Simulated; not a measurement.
# Ba2ScO6W, PBE: a self-consistent calculation at fixed positions

Program: an electronic-structure code (development build), plane waves with its own PAW datasets. The cell is a known structure type with other elements put in, then strained and with its atoms displaced. It was generated, and needn't be a real material.

## Input

Lengths are in Å, energies in eV and positions fractional. Keys for the starting density, mixing and convergence are left out.

```yaml
crystal:
  lattice:
    - [0.142331, 3.950425, 4.264213]
    - [4.343409, 0.017603, 4.388942]
    - [4.406476, 4.13822, -0.045464]
  atoms:
    - { symbol: Ba, position: [0.255731, 0.243185, 0.260369] }
    - { symbol: Ba, position: [0.745827, 0.760391, 0.750995] }
    - { symbol: Sc, position: [0.021995, 0.982049, 0.998385] }
    - { symbol: O, position: [0.727236, 0.264188, 0.256501] }
    - { symbol: O, position: [0.258348, 0.725059, 0.237547] }
    - { symbol: O, position: [0.239455, 0.731886, 0.758753] }
    - { symbol: O, position: [0.768893, 0.244358, 0.712737] }
    - { symbol: O, position: [0.28853, 0.259433, 0.738535] }
    - { symbol: O, position: [0.72266, 0.735325, 0.247418] }
    - { symbol: W, position: [0.513765, 0.513142, 0.472566] }
kpoints:
  mp_grid: { grid: [4, 4, 4], shift: [0.5, 0.0, 0.0] }
magnetization:
  spin_polarized: false
scf:
  occupations: { method: fermi_dirac }
  lower_state_search: "off"
hamiltonian:
  pseudopotentials: { kind: paw }
  xc: pbe
basis:
  ecutwfc: 420
```

## Result

- Free energy: -27836.9529 eV per cell, -2783.6953 eV per atom (its zero depends on the PAW datasets)
- Energy extrapolated to zero smearing: -27836.8907 eV per cell
- Valence electrons: 81
- k-points at the start of the run: 32
- Spin: not polarised

Electrons near each atom are the smooth valence density's integral over a sphere (radii in Å: Ba 1.40, Sc 1.40, O 0.95, W 1.40). The spheres may overlap, only waves up to 11 Å⁻¹ are summed, and the values aren't ionic charges.

| Atom | Electrons |
|---|---|
| Ba 1 | 7.37 |
| Ba 2 | 7.36 |
| Sc 3 | 9.89 |
| O 4 | 5.66 |
| O 5 | 5.76 |
| O 6 | 5.63 |
| O 7 | 5.68 |
| O 8 | 5.63 |
| O 9 | 5.73 |
| W 10 | 12.90 |

Long-wave Fourier components of the smooth valence density, as its integral over the cell times exp(-iG·r), in electrons:

| h k l | d, Å | Re | Im |
|---|---|---|---|
| 0 0 1 | 4.995 | -3.28 | -1.71 |
| 1 1 1 | 4.917 | -5.10 | -0.28 |
| 0 1 0 | 4.886 | -3.90 | 1.61 |
| 1 0 0 | 4.698 | -4.57 | -0.34 |
| 1 1 0 | 4.346 | 17.3 | -0.11 |
| 0 1 1 | 4.299 | 16.6 | 6.09 |
| 1 0 1 | 4.029 | 16.6 | 0.17 |
| 1 2 1 | 3.087 | 12.0 | 0.88 |
| 1 0 -1 | 3.026 | 11.1 | -5.47 |
| 0 1 -1 | 3.018 | 11.1 | 0.35 |
| 1 1 2 | 3.016 | 11.4 | -1.84 |
| 2 1 1 | 2.896 | 11.3 | -1.01 |
| 1 -1 0 | 2.869 | 10.3 | -1.19 |
| 1 2 0 | 2.632 | -0.41 | 1.79 |

This state isn't known to be the ground state.
